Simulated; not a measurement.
# O6Rb2Te2Sr4, PBE: a self-consistent calculation at fixed positions

Program: an electronic-structure code (development build), plane waves with its own PAW datasets. The cell is a known structure type with other elements put in, then strained and with its atoms displaced. It was generated, and needn't be a real material.

## Input

Lengths are in Å, energies in eV and positions fractional. Keys for the starting density, mixing and convergence are left out.

```yaml
crystal:
  lattice:
    - [4.285719, -0.014239, -0.010954]
    - [-0.014239, 4.280876, -0.01473]
    - [-0.042225, -0.056781, 16.535715]
  atoms:
    - { symbol: O, position: [0.790095, 0.202768, 0.211661] }
    - { symbol: O, position: [0.272863, 0.741315, 0.222974] }
    - { symbol: O, position: [0.271262, 0.705773, 0.774104] }
    - { symbol: O, position: [0.767772, 0.294677, 0.78] }
    - { symbol: Rb, position: [0.76106, 0.72279, 0.409378] }
    - { symbol: Rb, position: [0.246968, 0.242774, 0.581174] }
    - { symbol: Te, position: [0.755969, 0.77404, 0.193584] }
    - { symbol: Te, position: [0.254264, 0.228891, 0.801291] }
    - { symbol: Sr, position: [0.299024, 0.240868, 0.331392] }
    - { symbol: Sr, position: [0.732873, 0.803787, 0.683222] }
    - { symbol: O, position: [0.753044, 0.710272, 0.074264] }
    - { symbol: O, position: [0.264834, 0.243817, 0.939261] }
    - { symbol: Sr, position: [0.236379, 0.278308, 0.079658] }
    - { symbol: Sr, position: [0.763838, 0.777381, 0.914829] }
kpoints:
  mp_grid: { grid: [4, 4, 1], shift: [0.0, 0.0, 0.0] }
magnetization:
  spin_polarized: false
scf:
  occupations: { method: fermi_dirac }
  lower_state_search: "off"
hamiltonian:
  pseudopotentials: { kind: paw }
  xc: pbe
basis:
  ecutwfc: 420
```

## Result

- Free energy: -38074.4761 eV per cell, -2719.6054 eV per atom (its zero depends on the PAW datasets)
- Energy extrapolated to zero smearing: -38074.3349 eV per cell
- Valence electrons: 126
- k-points at the start of the run: 10
- Spin: not polarised

Electrons near each atom are the smooth valence density's integral over a sphere (radii in Å: O 0.95, Rb 1.40, Te 1.40, Sr 1.40). The spheres may overlap, only waves up to 11 Å⁻¹ are summed, and the values aren't ionic charges.

| Atom | Electrons |
|---|---|
| O 1 | 5.72 |
| O 2 | 5.61 |
| O 3 | 5.64 |
| O 4 | 5.63 |
| Rb 5 | 7.56 |
| Rb 6 | 7.53 |
| Te 7 | 14.56 |
| Te 8 | 14.21 |
| Sr 9 | 8.08 |
| Sr 10 | 8.09 |
| O 11 | 5.63 |
| O 12 | 5.56 |
| Sr 13 | 8.05 |
| Sr 14 | 7.95 |

Long-wave Fourier components of the smooth valence density, as its integral over the cell times exp(-iG·r), in electrons:

| h k l | d, Å | Re | Im |
|---|---|---|---|
| 0 0 1 | 16.535 | 18.8 | 0.06 |
| 0 0 2 | 8.268 | -30.8 | -0.36 |
| 0 0 3 | 5.512 | -15.4 | -4.18 |
| 1 0 0 | 4.286 | -0.84 | -0.04 |
| 0 1 0 | 4.281 | 2.28 | -0.56 |
| 1 0 -1 | 4.154 | -13.3 | 1.75 |
| 0 1 -1 | 4.151 | -15.7 | 0.26 |
| 1 0 1 | 4.143 | 16.5 | 0.27 |
| 0 1 1 | 4.137 | 14.5 | 0.10 |
| 0 0 4 | 4.134 | 3.40 | 1.13 |
| 1 0 -2 | 3.813 | -9.98 | 0.39 |
| 0 1 -2 | 3.812 | -14.2 | -1.54 |
| 1 0 2 | 3.797 | 12.7 | -3.54 |
| 0 1 2 | 3.791 | 7.61 | -3.37 |

This state isn't known to be the ground state.
